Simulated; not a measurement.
# Mn4Ge4Ho4, r2SCAN: a self-consistent calculation at fixed positions

Program: an electronic-structure code (development build), plane waves with its own PAW datasets. The cell matches entry 1533953 of the Crystallography Open Database, at 1.016 times its volume per atom.

## Input

Lengths are in Å, energies in eV and positions fractional. Keys for the starting density, mixing and convergence are left out.

```yaml
crystal:
  lattice:
    - [7.04308276, 0.0, 0.0]
    - [0.0, 4.11265367, 0.0]
    - [0.0, 0.0, 8.14689448]
  atoms:
    - { symbol: Mn, position: [0.134, 0.25, 0.069], spin: 4.5 }
    - { symbol: Mn, position: [0.366, 0.75, 0.569], spin: -4.5 }
    - { symbol: Mn, position: [0.634, 0.25, 0.431], spin: 4.5 }
    - { symbol: Mn, position: [0.866, 0.75, 0.931], spin: -4.5 }
    - { symbol: Ge, position: [0.262, 0.25, 0.381], spin: 0.0 }
    - { symbol: Ge, position: [0.238, 0.75, 0.881], spin: 0.0 }
    - { symbol: Ge, position: [0.762, 0.25, 0.119], spin: 0.0 }
    - { symbol: Ge, position: [0.738, 0.75, 0.619], spin: 0.0 }
    - { symbol: Ho, position: [0.033, 0.25, 0.681], spin: 4.0 }
    - { symbol: Ho, position: [0.467, 0.75, 0.181], spin: -4.0 }
    - { symbol: Ho, position: [0.533, 0.25, 0.819], spin: 4.0 }
    - { symbol: Ho, position: [0.967, 0.75, 0.319], spin: -4.0 }
kpoints:
  mp_grid: { grid: [3, 5, 3], shift: [0.5, 0.5, 0.0] }
magnetization:
  spin_polarized: true
scf:
  occupations: { method: fermi_dirac }
hamiltonian:
  pseudopotentials: { kind: paw }
  xc: r2scan
basis:
  ecutwfc: 500
```

## Result

- Free energy: -78163.7967 eV per cell, -6513.6497 eV per atom (its zero depends on the PAW datasets)
- Energy extrapolated to zero smearing: -78163.6202 eV per cell
- Valence electrons: 200
- k-points at the start of the run: 23 (the crystal's symmetry wasn't imposed)
- Spin: collinear
- Total spin moment of the cell: about 0.0 μB

Electrons near each atom are the smooth valence density's integral over a sphere (radii in Å: Mn 1.40, Ge 1.40, Ho 1.40). The spheres may overlap, only waves up to 11 Å⁻¹ are summed, and the values aren't ionic charges. The spin moments are the program's own, from other spheres that don't overlap.

| Atom | Electrons | Spin moment, μB |
|---|---|---|
| Mn 1 | 14.22 | 3.82 |
| Mn 2 | 14.22 | -3.82 |
| Mn 3 | 14.22 | 3.82 |
| Mn 4 | 14.22 | -3.82 |
| Ge 5 | 13.19 | 0.00 |
| Ge 6 | 13.19 | 0.00 |
| Ge 7 | 13.19 | 0.00 |
| Ge 8 | 13.19 | 0.00 |
| Ho 9 | 18.83 | 4.00 |
| Ho 10 | 18.83 | -4.00 |
| Ho 11 | 18.83 | 4.00 |
| Ho 12 | 18.83 | -4.00 |

Long-wave Fourier components of the smooth valence density, as its integral over the cell times exp(-iG·r), in electrons:

| h k l | d, Å | Re | Im |
|---|---|---|---|
| 1 0 1 | 5.328 | 5.27 | 0.00 |
| 1 0 -1 | 5.328 | 5.27 | 0.00 |
| 0 0 2 | 4.073 | -6.84 | 0.00 |
| 0 1 1 | 3.671 | 6.35 | 0.00 |
| 0 1 -1 | 3.671 | -6.35 | 0.00 |
| 1 0 2 | 3.526 | 7.16 | 0.00 |
| 1 0 -2 | 3.526 | -7.16 | 0.00 |
| 2 0 0 | 3.522 | 7.09 | 0.00 |
| 1 1 1 | 3.256 | 5.36 | 0.00 |
| 1 1 -1 | 3.256 | 5.36 | 0.00 |
| 1 -1 1 | 3.256 | -5.36 | 0.00 |
| 1 -1 -1 | 3.256 | -5.36 | 0.00 |
| 2 0 1 | 3.232 | 6.65 | 0.00 |
| 2 0 -1 | 3.232 | -6.65 | 0.00 |

This state isn't known to be the ground state. An open f shell has many self-consistent states, and a run often ends in a higher one.
